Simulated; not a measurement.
# Li2In, PBE: a self-consistent calculation at fixed positions

Program: an electronic-structure code (development build), plane waves with its own PAW datasets. The cell is a crystal's, with a point defect. It was generated, and needn't be a real material.

## Input

Lengths are in Å, energies in eV and positions fractional. Keys for the starting density, mixing and convergence are left out.

```yaml
crystal:
  lattice:
    - [-0.005157, 3.291305, 3.303684]
    - [3.317054, 0.024201, 3.274327]
    - [3.356503, 3.301396, -0.015247]
  atoms:
    - { symbol: Li, position: [0.787168, 0.79956, 0.720939] }
    - { symbol: Li, position: [0.164771, 0.247677, 0.27258] }
    - { symbol: In, position: [0.055692, 0.010204, 0.955498] }
kpoints:
  mp_grid: { grid: [5, 5, 5], shift: [0.5, 0.5, 0.0] }
magnetization:
  spin_polarized: false
scf:
  occupations: { method: fermi_dirac }
  lower_state_search: "off"
hamiltonian:
  pseudopotentials: { kind: paw }
  xc: pbe
basis:
  ecutwfc: 420
```

## Result

- Free energy: -6006.9052 eV per cell, -2002.3017 eV per atom (its zero depends on the PAW datasets)
- Energy extrapolated to zero smearing: -6006.8745 eV per cell
- Valence electrons: 19
- k-points at the start of the run: 63
- Spin: not polarised

Electrons near each atom are the smooth valence density's integral over a sphere (radii in Å: Li 1.40, In 1.40). The spheres may overlap, only waves up to 11 Å⁻¹ are summed, and the values aren't ionic charges.

| Atom | Electrons |
|---|---|
| Li 1 | 2.61 |
| Li 2 | 2.66 |
| In 3 | 11.45 |

Long-wave Fourier components of the smooth valence density, as its integral over the cell times exp(-iG·r), in electrons:

| h k l | d, Å | Re | Im |
|---|---|---|---|
| 0 0 1 | 3.842 | 7.99 | 2.49 |
| 1 0 0 | 3.827 | 10.0 | -2.90 |
| 1 1 1 | 3.820 | 7.31 | -1.25 |
| 0 1 0 | 3.782 | 9.60 | -0.67 |
| 0 1 1 | 3.339 | 4.23 | 2.24 |
| 1 1 0 | 3.296 | 4.25 | -3.30 |
| 1 0 1 | 3.284 | 4.46 | -1.19 |
| 1 0 -1 | 2.362 | 7.49 | -3.12 |
| 1 1 2 | 2.354 | 8.82 | 0.97 |
| 2 1 1 | 2.332 | 7.38 | -2.29 |
| 1 2 1 | 2.330 | 8.34 | -1.49 |
| 1 -1 0 | 2.329 | 8.61 | -0.71 |
| 0 1 -1 | 2.321 | 8.41 | -2.46 |
| 0 1 2 | 2.021 | 4.67 | 2.22 |

This state isn't known to be the ground state.
